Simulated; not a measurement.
# Ge2Al2Nd, r2SCAN: a self-consistent calculation at fixed positions

Program: an electronic-structure code (development build), plane waves with its own PAW datasets. The cell is strained, with displaced atoms. It was generated, and needn't be a real material.

## Input

Lengths are in Å, energies in eV and positions fractional. Keys for the starting density, mixing and convergence are left out.

```yaml
crystal:
  lattice:
    - [2.196325, 3.815696, 0.003011]
    - [-2.19813, 3.816738, 0.002353]
    - [0.001054, 0.004956, 7.053788]
  atoms:
    - { symbol: Ge, position: [0.340509, 0.352108, 0.258459] }
    - { symbol: Ge, position: [0.640546, 0.681035, 0.743565] }
    - { symbol: Al, position: [0.314859, 0.294689, 0.652732] }
    - { symbol: Al, position: [0.69335, 0.650177, 0.358794] }
    - { symbol: Nd, position: [0.967883, 0.038675, 0.993107] }
kpoints:
  mp_grid: { grid: [5, 5, 3], shift: [0.5, 0.5, 0.0] }
magnetization:
  spin_polarized: true
scf:
  occupations: { method: cold, width: 0.0329 }
hamiltonian:
  pseudopotentials: { kind: paw }
  xc: r2scan
basis:
  ecutwfc: 500
```

## Result

- Free energy: -17034.1987 eV per cell, -3406.8397 eV per atom (its zero depends on the PAW datasets)
- Energy extrapolated to zero smearing: -17034.1987 eV per cell
- Valence electrons: 48
- k-points at the start of the run: 38
- Spin: collinear
- Total spin moment of the cell: about 3.8 μB

Electrons near each atom are the smooth valence density's integral over a sphere (radii in Å: Ge 1.40, Al 1.40, Nd 1.40). The spheres may overlap, only waves up to 11 Å⁻¹ are summed, and the values aren't ionic charges. The spin moments are the program's own, from other spheres that don't overlap.

| Atom | Electrons | Spin moment, μB |
|---|---|---|
| Ge 1 | 13.10 | -0.01 |
| Ge 2 | 13.16 | -0.01 |
| Al 3 | 1.95 | 0.01 |
| Al 4 | 1.93 | 0.00 |
| Nd 5 | 11.59 | 3.48 |

Long-wave Fourier components of the smooth valence density, as its integral over the cell times exp(-iG·r), in electrons:

| h k l | d, Å | Re | Im |
|---|---|---|---|
| 0 0 1 | 7.054 | 7.99 | 0.62 |
| 1 1 0 | 3.816 | -1.59 | -0.16 |
| 0 1 0 | 3.809 | -3.86 | -1.02 |
| 1 0 0 | 3.808 | -5.38 | 0.95 |
| 0 0 2 | 3.527 | -13.7 | 1.00 |
| 1 1 1 | 3.358 | 26.6 | -1.01 |
| 1 1 -1 | 3.354 | -9.81 | 0.34 |
| 0 1 1 | 3.352 | -8.47 | 0.58 |
| 1 0 1 | 3.352 | -7.52 | 0.89 |
| 0 1 -1 | 3.351 | 24.7 | -4.07 |
| 1 0 -1 | 3.349 | 23.9 | 2.31 |
| 1 1 2 | 2.592 | 11.2 | 0.00 |
| 1 0 2 | 2.589 | 16.6 | 2.13 |
| 0 1 2 | 2.588 | 15.5 | -2.10 |

This state isn't known to be the ground state. An open f shell has many self-consistent states, and a run often ends in a higher one.
